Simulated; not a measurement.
# Sb4As2S4, PBE: a self-consistent calculation at fixed positions

Program: an electronic-structure code (development build), plane waves with its own PAW datasets. The cell is strained, with displaced atoms. It was generated, and needn't be a real material.

## Input

Lengths are in Å, energies in eV and positions fractional. Keys for the starting density, mixing and convergence are left out.

```yaml
crystal:
  lattice:
    - [-0.000679, 3.969022, 0.01068]
    - [5.342485, -1.985432, -0.027088]
    - [-0.001502, 1.954046, -11.430104]
  atoms:
    - { symbol: Sb, position: [0.034776, 0.752137, 0.806116] }
    - { symbol: Sb, position: [0.098619, 0.281413, 0.175653] }
    - { symbol: Sb, position: [0.859725, 0.256394, 0.612725] }
    - { symbol: Sb, position: [0.167883, 0.806487, 0.410374] }
    - { symbol: As, position: [0.341615, 0.824166, 0.011874] }
    - { symbol: As, position: [0.53666, 0.203975, 0.012203] }
    - { symbol: S, position: [0.272426, 0.180301, 0.752486] }
    - { symbol: S, position: [0.767664, 0.762593, 0.211901] }
    - { symbol: S, position: [0.492459, 0.739816, 0.614335] }
    - { symbol: S, position: [0.427493, 0.255294, 0.397187] }
kpoints:
  mp_grid: { grid: [5, 4, 2], shift: [0.0, 0.0, 0.0] }
magnetization:
  spin_polarized: false
scf:
  occupations: { method: fermi_dirac }
  lower_state_search: "off"
hamiltonian:
  pseudopotentials: { kind: paw }
  xc: pbe
basis:
  ecutwfc: 420
```

## Result

- Free energy: -39256.3774 eV per cell, -3925.6377 eV per atom (its zero depends on the PAW datasets)
- Energy extrapolated to zero smearing: -39256.3227 eV per cell
- Valence electrons: 114
- k-points at the start of the run: 22
- Spin: not polarised

Electrons near each atom are the smooth valence density's integral over a sphere (radii in Å: Sb 1.40, As 1.40, S 1.32). The spheres may overlap, only waves up to 11 Å⁻¹ are summed, and the values aren't ionic charges.

| Atom | Electrons |
|---|---|
| Sb 1 | 13.05 |
| Sb 2 | 12.93 |
| Sb 3 | 12.90 |
| Sb 4 | 12.87 |
| As 5 | 14.28 |
| As 6 | 14.50 |
| S 7 | 5.42 |
| S 8 | 5.10 |
| S 9 | 5.21 |
| S 10 | 5.23 |

Long-wave Fourier components of the smooth valence density, as its integral over the cell times exp(-iG·r), in electrons:

| h k l | d, Å | Re | Im |
|---|---|---|---|
| 0 0 1 | 11.435 | 10.0 | 0.58 |
| 0 0 2 | 5.718 | 9.33 | -9.15 |
| 0 1 0 | 5.342 | 12.8 | -0.92 |
| 0 1 1 | 4.847 | 0.24 | -0.76 |
| 0 1 -1 | 4.833 | 10.9 | -1.58 |
| 0 1 2 | 3.911 | -16.5 | 3.65 |
| 0 1 -2 | 3.896 | 34.8 | -4.73 |
| 0 0 3 | 3.812 | 10.5 | -11.2 |
| 1 -1 0 | 3.676 | -21.3 | -12.5 |
| 1 0 0 | 3.674 | 5.94 | -17.6 |
| 1 0 1 | 3.670 | -21.5 | -3.17 |
| 1 -1 1 | 3.669 | 2.22 | -13.6 |
| 1 -1 -1 | 3.352 | -10.6 | 1.10 |
| 1 0 -1 | 3.348 | -6.16 | -9.77 |

This state isn't known to be the ground state.
